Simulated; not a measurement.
# FeNi, PBE: a self-consistent calculation at fixed positions

Program: an electronic-structure code (development build), plane waves with its own PAW datasets. The cell is a known structure type with other elements put in, at an estimated volume. It was generated, and needn't be a real material.

## Input

Lengths are in Å, energies in eV and positions fractional. Keys for the starting density, mixing and convergence are left out.

```yaml
crystal:
  lattice:
    - [2.884583, 0.0, 0.0]
    - [0.0, 2.884583, 0.0]
    - [0.0, 0.0, 2.884583]
  atoms:
    - { symbol: Fe, position: [0.0, 0.0, 0.0], spin: 2.27, spin_axis: [0.45438, 0.82657, 0.33214] }
    - { symbol: Ni, position: [0.5, 0.5, 0.5], spin: 1.14, spin_axis: [-0.94951, 0.26671, 0.1652] }
kpoints:
  mp_grid: { grid: [6, 6, 6], shift: [0.0, 0.0, 0.0] }
magnetization:
  noncollinear: true
  spin_orbit: false
scf:
  occupations: { method: fermi_dirac }
hamiltonian:
  pseudopotentials: { kind: paw }
  xc: pbe
basis:
  ecutwfc: 420
```

## Result

The moments were held by a constraint that the input above leaves out: spin_locking {"lock_directions": true}.

- Free energy: -10319.8522 eV per cell, -5159.9261 eV per atom (its zero depends on the PAW datasets)
- Energy extrapolated to zero smearing: -10319.7885 eV per cell
- Valence electrons: 34
- k-points at the start of the run: 20
- Spin: spinor wavefunctions
- Total spin moment of the cell: about (1.3, 2.4, 1.0) μB

Electrons near each atom are the smooth valence density's integral over a sphere (radii in Å: Fe 1.40, Ni 1.38). The spheres may overlap, only waves up to 11 Å⁻¹ are summed, and the values aren't ionic charges. The spin moments are the program's own, under a smooth weight round each atom that overlaps its neighbours', so an atom can show some of a neighbour's spin and they needn't add up to the total.

| Atom | Electrons | Spin moment (x, y, z), μB |
|---|---|---|
| Fe 1 | 15.59 | 1.25, 2.28, 0.92 |
| Ni 2 | 17.76 | 0.03, 0.06, 0.02 |

Long-wave Fourier components of the smooth valence density, as the integral over the cell of the density times exp(-iG·r), in electrons:

| h k l | d, Å | Re | Im |
|---|---|---|---|
| 0 0 1 | 2.885 | -2.23 | 0.00 |
| 0 1 0 | 2.885 | -2.23 | 0.00 |
| 1 0 0 | 2.885 | -2.23 | 0.00 |
| 0 1 1 | 2.040 | 19.1 | 0.00 |
| 0 1 -1 | 2.040 | 19.1 | 0.00 |
| 1 0 1 | 2.040 | 19.1 | 0.00 |
| 1 0 -1 | 2.040 | 19.1 | 0.00 |
| 1 1 0 | 2.040 | 19.1 | 0.00 |
| 1 -1 0 | 2.040 | 19.1 | 0.00 |
| 1 1 1 | 1.665 | -1.93 | 0.00 |
| 1 1 -1 | 1.665 | -1.93 | 0.00 |
| 1 -1 1 | 1.665 | -1.93 | 0.00 |
| 1 -1 -1 | 1.665 | -1.93 | 0.00 |
| 0 0 2 | 1.442 | 13.0 | 0.00 |
